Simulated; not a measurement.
# K2Cu2F6, r2SCAN: a self-consistent calculation at fixed positions

Program: an electronic-structure code (development build), plane waves with its own PAW datasets. The cell is a known structure type with other elements put in, at an estimated volume. It was generated, and needn't be a real material.

## Input

Lengths are in Å, energies in eV and positions fractional. Keys for the starting density, mixing and convergence are left out.

```yaml
crystal:
  lattice:
    - [4.050198, 4.050198, 0.0]
    - [0.0, 4.050198, 4.050198]
    - [4.050198, 0.0, 4.050198]
  atoms:
    - { symbol: K, position: [0.0, 0.0, 0.0] }
    - { symbol: K, position: [0.5, 0.5, 0.5] }
    - { symbol: Cu, position: [0.25, 0.25, 0.25], spin: 1.0 }
    - { symbol: Cu, position: [0.75, 0.75, 0.75], spin: 1.0 }
    - { symbol: F, position: [0.0, 0.5, 0.5] }
    - { symbol: F, position: [0.5, 0.0, 0.0] }
    - { symbol: F, position: [0.0, 0.5, 0.0] }
    - { symbol: F, position: [0.5, 0.0, 0.5] }
    - { symbol: F, position: [0.0, 0.0, 0.5] }
    - { symbol: F, position: [0.5, 0.5, 0.0] }
kpoints:
  mp_grid: { grid: [4, 4, 4], shift: [0.0, 0.0, 0.0] }
magnetization:
  spin_polarized: true
scf:
  occupations: { method: fermi_dirac }
hamiltonian:
  pseudopotentials: { kind: paw }
  xc: r2scan
basis:
  ecutwfc: 500
```

## Result

- Free energy: -21212.2560 eV per cell, -2121.2256 eV per atom (its zero depends on the PAW datasets)
- Energy extrapolated to zero smearing: -21212.2185 eV per cell
- Valence electrons: 98
- k-points at the start of the run: 8
- Spin: collinear
- Total spin moment of the cell: about 2.0 μB

Electrons near each atom are the smooth valence density's integral over a sphere (radii in Å: K 1.40, Cu 1.40, F 0.96). The spheres may overlap, only waves up to 11 Å⁻¹ are summed, and the values aren't ionic charges. The spin moments are the program's own, from other spheres that don't overlap.

| Atom | Electrons | Spin moment, μB |
|---|---|---|
| K 1 | 7.86 | 0.00 |
| K 2 | 7.86 | 0.00 |
| Cu 3 | 18.65 | 0.77 |
| Cu 4 | 18.65 | 0.77 |
| F 5 | 6.74 | 0.08 |
| F 6 | 6.74 | 0.08 |
| F 7 | 6.74 | 0.08 |
| F 8 | 6.74 | 0.08 |
| F 9 | 6.74 | 0.08 |
| F 10 | 6.74 | 0.08 |

Long-wave Fourier components of the smooth valence density, as the integral over the cell of the density times exp(-iG·r), in electrons:

| h k l | d, Å | Re | Im |
|---|---|---|---|
| 0 1 1 | 4.050 | -31.8 | 0.00 |
| 1 0 1 | 4.050 | -31.8 | 0.00 |
| 1 1 0 | 4.050 | -31.8 | 0.00 |
| 0 1 -1 | 2.864 | 27.1 | 0.00 |
| 1 0 -1 | 2.864 | 27.1 | 0.00 |
| 1 1 2 | 2.864 | 27.1 | 0.00 |
| 1 2 1 | 2.864 | 27.1 | 0.00 |
| 1 -1 0 | 2.864 | 27.1 | 0.00 |
| 2 1 1 | 2.864 | 27.1 | 0.00 |
| 0 0 2 | 2.338 | 10.2 | 0.00 |
| 0 2 0 | 2.338 | 10.2 | 0.00 |
| 2 0 0 | 2.338 | 10.2 | 0.00 |
| 2 2 2 | 2.338 | 10.2 | 0.00 |
| 0 2 2 | 2.025 | 53.4 | 0.00 |

This state isn't known to be the ground state.
